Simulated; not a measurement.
# Pb6Tb2, PBE: a self-consistent calculation at fixed positions

Program: an electronic-structure code (development build), plane waves with its own PAW datasets. The cell matches entry 1538899 of the Crystallography Open Database, at 1.023 times its volume per atom.

## Input

Lengths are in Å, energies in eV and positions fractional. Keys for the starting density, mixing and convergence are left out.

```yaml
crystal:
  lattice:
    - [9.69415627, 0.0, 0.0]
    - [0.0, 4.84707814, 0.0]
    - [0.0, 0.0, 4.84707814]
  atoms:
    - { symbol: Pb, position: [0.0, 0.5, 0.5], spin: 0.0 }
    - { symbol: Pb, position: [0.5, 0.5, 0.5], spin: 0.0 }
    - { symbol: Pb, position: [0.25, 0.0, 0.5], spin: 0.0 }
    - { symbol: Pb, position: [0.75, 0.0, 0.5], spin: 0.0 }
    - { symbol: Pb, position: [0.25, 0.5, 0.0], spin: 0.0 }
    - { symbol: Pb, position: [0.75, 0.5, 0.0], spin: 0.0 }
    - { symbol: Tb, position: [0.0, 0.0, 0.0], spin: 6.0 }
    - { symbol: Tb, position: [0.5, 0.0, 0.0], spin: -6.0 }
kpoints:
  mp_grid: { grid: [2, 4, 4], shift: [0.5, 0.0, 0.0] }
magnetization:
  spin_polarized: true
scf:
  occupations: { method: fermi_dirac }
hamiltonian:
  pseudopotentials: { kind: paw }
  xc: pbe
basis:
  ecutwfc: 420
```

## Result

- Free energy: -91328.7693 eV per cell, -11416.0962 eV per atom (its zero depends on the PAW datasets)
- Energy extrapolated to zero smearing: -91328.5397 eV per cell
- Valence electrons: 122
- k-points at the start of the run: 16 (the crystal's symmetry wasn't imposed)
- Spin: collinear
- Total spin moment of the cell: about 0.0 μB

Electrons near each atom are the smooth valence density's integral over a sphere (radii in Å: Pb 1.40, Tb 1.40). The spheres may overlap, only waves up to 11 Å⁻¹ are summed, and the values aren't ionic charges. The spin moments are the program's own, from other spheres that don't overlap.

| Atom | Electrons | Spin moment, μB |
|---|---|---|
| Pb 1 | 12.06 | -0.02 |
| Pb 2 | 12.06 | 0.02 |
| Pb 3 | 12.06 | 0.00 |
| Pb 4 | 12.06 | 0.00 |
| Pb 5 | 12.06 | 0.00 |
| Pb 6 | 12.06 | 0.00 |
| Tb 7 | 16.73 | 5.72 |
| Tb 8 | 16.73 | -5.72 |

Long-wave Fourier components of the smooth valence density, as its integral over the cell times exp(-iG·r), in electrons:

| h k l | d, Å | Re | Im |
|---|---|---|---|
| 0 0 1 | 4.847 | 8.89 | 0.00 |
| 0 1 0 | 4.847 | 8.89 | 0.00 |
| 2 0 0 | 4.847 | 8.89 | 0.00 |
| 0 1 1 | 3.427 | 8.21 | 0.00 |
| 0 1 -1 | 3.427 | 8.21 | 0.00 |
| 2 0 1 | 3.427 | 8.20 | 0.00 |
| 2 0 -1 | 3.427 | 8.20 | 0.00 |
| 2 1 0 | 3.427 | 8.20 | 0.00 |
| 2 -1 0 | 3.427 | 8.20 | 0.00 |
| 2 1 1 | 2.799 | 63.3 | 0.00 |
| 2 1 -1 | 2.799 | 63.3 | 0.00 |
| 2 -1 1 | 2.799 | 63.3 | 0.00 |
| 2 -1 -1 | 2.799 | 63.3 | 0.00 |
| 0 0 2 | 2.424 | 53.7 | 0.00 |

This state isn't known to be the ground state. An open f shell has many self-consistent states, and a run often ends in a higher one.
